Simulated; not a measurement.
# Ba2BiYI6, LDA with spin-orbit coupling: a self-consistent calculation at fixed positions

Program: an electronic-structure code (development build), plane waves with its own PAW datasets. The cell is a known structure type with other elements put in, at an estimated volume. It was generated, and needn't be a real material.

## Input

Lengths are in Å, energies in eV and positions fractional. Keys for the starting density, mixing and convergence are left out.

```yaml
crystal:
  lattice:
    - [0.0, 5.643499, 5.643499]
    - [5.643499, 0.0, 5.643499]
    - [5.643499, 5.643499, 0.0]
  atoms:
    - { symbol: Ba, position: [0.25, 0.25, 0.25] }
    - { symbol: Ba, position: [0.75, 0.75, 0.75] }
    - { symbol: Bi, position: [0.0, 0.0, 0.0] }
    - { symbol: "Y", position: [0.5, 0.5, 0.5] }
    - { symbol: I, position: [0.754, 0.246, 0.246] }
    - { symbol: I, position: [0.246, 0.754, 0.246] }
    - { symbol: I, position: [0.246, 0.754, 0.754] }
    - { symbol: I, position: [0.754, 0.246, 0.754] }
    - { symbol: I, position: [0.246, 0.246, 0.754] }
    - { symbol: I, position: [0.754, 0.754, 0.246] }
kpoints:
  mp_grid: { grid: [3, 3, 3], shift: [0.0, 0.0, 0.0] }
magnetization:
  noncollinear: true
  spin_orbit: true
scf:
  occupations: { method: methfessel_paxton, width: 0.0889 }
hamiltonian:
  pseudopotentials: { kind: paw_fr }
  xc: lda
basis:
  ecutwfc: 420
```

## Result

- Free energy: -71598.7714 eV per cell, -7159.8771 eV per atom (its zero depends on the PAW datasets)
- Energy extrapolated to zero smearing: -71598.7710 eV per cell
- Valence electrons: 148
- k-points at the start of the run: 4
- Spin: spinor wavefunctions, with every site's spin moment under 0.01 μB

Electrons near each atom are the smooth valence density's integral over a sphere (radii in Å: Ba 1.40, Bi 1.40, Y 1.40, I 1.40). The spheres may overlap, only waves up to 11 Å⁻¹ are summed, and the values aren't ionic charges.

| Atom | Electrons |
|---|---|
| Ba 1 | 7.29 |
| Ba 2 | 7.29 |
| Bi 3 | 13.27 |
| Y 4 | 9.18 |
| I 5 | 15.22 |
| I 6 | 15.22 |
| I 7 | 15.22 |
| I 8 | 15.22 |
| I 9 | 15.22 |
| I 10 | 15.22 |

Long-wave Fourier components of the smooth valence density, as its integral over the cell times exp(-iG·r), in electrons:

| h k l | d, Å | Re | Im |
|---|---|---|---|
| 0 0 1 | 6.517 | 5.93 | 0.00 |
| 0 1 0 | 6.517 | 5.93 | 0.00 |
| 1 0 0 | 6.517 | 5.93 | 0.00 |
| 1 1 1 | 6.517 | 5.93 | 0.00 |
| 0 1 1 | 5.644 | 35.9 | 0.00 |
| 1 0 1 | 5.644 | 35.9 | 0.00 |
| 1 1 0 | 5.644 | 35.9 | 0.00 |
| 0 1 -1 | 3.991 | 2.49 | 0.00 |
| 1 0 -1 | 3.991 | 2.49 | 0.00 |
| 1 1 2 | 3.991 | 2.49 | 0.00 |
| 1 2 1 | 3.991 | 2.49 | 0.00 |
| 1 -1 0 | 3.991 | 2.49 | 0.00 |
| 2 1 1 | 3.991 | 2.49 | 0.00 |
| 0 1 2 | 3.403 | 2.38 | 0.00 |

This state isn't known to be the ground state.
